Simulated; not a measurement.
# NaO2Ni, HSE06: a self-consistent calculation at fixed positions

Program: an electronic-structure code (development build), plane waves with its own PAW datasets. The cell is a known structure type with other elements put in, then strained and with its atoms displaced. It was generated, and needn't be a real material.

## Input

Lengths are in Å, energies in eV and positions fractional. Keys for the starting density, mixing and convergence are left out.

```yaml
crystal:
  lattice:
    - [3.038335, 0.003646, -0.017808]
    - [-1.51601, 2.688008, -0.008241]
    - [-0.031865, -1.826302, 5.088065]
  atoms:
    - { symbol: Na, position: [0.022272, 0.051603, 0.022273] }
    - { symbol: O, position: [0.282978, 0.445001, 0.717882] }
    - { symbol: O, position: [0.795165, 0.541726, 0.313226] }
    - { symbol: Ni, position: [0.465299, 0.972292, 0.506159], spin: 2.0 }
kpoints:
  mp_grid: { grid: [7, 7, 4], shift: [0, 0, 0] }
magnetization:
  spin_polarized: true
scf:
  occupations: { method: fermi_dirac, width: 0.0207 }
hamiltonian:
  pseudopotentials: { kind: paw }
  xc: hse06
basis:
  ecutwfc: 420
```

## Result

- Free energy: -8458.3338 eV per cell, -2114.5834 eV per atom (its zero depends on the PAW datasets)
- Energy extrapolated to zero smearing: -8458.3338 eV per cell
- Valence electrons: 39
- k-points at the start of the run: 99
- Spin: collinear
- Total spin moment of the cell: about 1.0 μB

Electrons near each atom are the smooth valence density's integral over a sphere (radii in Å: Na 1.40, O 0.95, Ni 1.38). The spheres may overlap, only waves up to 11 Å⁻¹ are summed, and the values aren't ionic charges. The spin moments are the program's own, from other spheres that don't overlap.

| Atom | Electrons | Spin moment, μB |
|---|---|---|
| Na 1 | 8.62 | 0.00 |
| O 2 | 5.64 | -0.06 |
| O 3 | 5.69 | 0.00 |
| Ni 4 | 17.93 | 1.02 |

Long-wave Fourier components of the smooth valence density, as its integral over the cell times exp(-iG·r), in electrons:

| h k l | d, Å | Re | Im |
|---|---|---|---|
| 0 0 1 | 5.076 | -11.4 | -0.16 |
| 0 1 -1 | 2.655 | -6.13 | -3.85 |
| 1 -1 0 | 2.606 | -4.22 | 0.01 |
| 1 0 0 | 2.602 | -5.64 | -3.60 |
| 0 0 2 | 2.538 | 11.7 | -1.38 |
| 0 1 0 | 2.526 | 10.4 | -0.17 |
| 1 0 -1 | 2.514 | 10.5 | 4.25 |
| 1 -1 1 | 2.494 | 11.1 | 3.30 |
| 0 1 -2 | 2.210 | 22.9 | 4.06 |
| 1 -1 -1 | 2.175 | 22.1 | 1.63 |
| 1 0 1 | 2.157 | 22.2 | -1.69 |
| 1 0 -2 | 2.015 | -1.55 | -2.49 |
| 0 1 1 | 2.003 | -2.21 | -4.02 |
| 1 -1 2 | 1.992 | -3.39 | -1.04 |

This state isn't known to be the ground state.
